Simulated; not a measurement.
# Te, a composed functional: a self-consistent calculation at fixed positions

Program: an electronic-structure code (development build), plane waves with its own PAW datasets. The system is an isolated atom, molecule or cluster in a periodic box.

## Input

Lengths are in Å, energies in eV and positions fractional. Keys for the starting density, mixing and convergence are left out.

```yaml
crystal:
  lattice:
    - [10.50976, 0.0, 0.0]
    - [0.0, 10.670454, 0.0]
    - [0.0, 0.0, 9.36357]
  atoms:
    - { symbol: Te, position: [0.091074, 0.828512, 0.690227] }
kpoints:
  mp_grid: { grid: [1, 1, 1], shift: [0.0, 0.0, 0.0] }
magnetization:
  spin_polarized: false
scf:
  occupations: { method: fermi_dirac }
  lower_state_search: "off"
hamiltonian:
  pseudopotentials: { kind: paw }
  xc: { exchange: { pbe: 0.32, slater: 0.68 }, correlation: pbe }
basis:
  ecutwfc: 420
```

## Result

- Free energy: -6831.9602 eV per cell, -6831.9602 eV per atom (its zero depends on the PAW datasets)
- Energy extrapolated to zero smearing: -6831.7692 eV per cell
- Valence electrons: 16
- k-points at the start of the run: 1
- Spin: not polarised

Electrons near each atom are the smooth valence density's integral over a sphere (radii in Å: Te 1.40). The spheres may overlap, only waves up to 11 Å⁻¹ are summed, and the values aren't ionic charges.

| Atom | Electrons |
|---|---|
| Te 1 | 13.82 |

Long-wave Fourier components of the smooth valence density, as its integral over the cell times exp(-iG·r), in electrons:

| h k l | d, Å | Re | Im |
|---|---|---|---|
| 0 1 0 | 10.671 | 7.18 | 13.4 |
| 1 0 0 | 10.510 | 12.7 | -8.20 |
| 0 0 1 | 9.364 | -5.48 | 13.9 |
| 1 1 0 | 7.488 | 12.6 | 6.97 |
| 1 -1 0 | 7.488 | -1.14 | -14.4 |
| 0 1 1 | 7.038 | -14.1 | 1.67 |
| 0 1 -1 | 7.038 | 9.17 | -10.8 |
| 1 0 1 | 6.991 | 2.77 | 13.9 |
| 1 0 -1 | 6.991 | -11.5 | -8.28 |
| 1 1 1 | 5.848 | -10.4 | 8.61 |
| 1 1 -1 | 5.848 | 1.75 | -13.4 |
| 1 -1 1 | 5.848 | 12.9 | 3.95 |
| 1 -1 -1 | 5.848 | -12.2 | 5.94 |
| 0 2 0 | 5.335 | -7.23 | 10.9 |

This state isn't known to be the ground state.
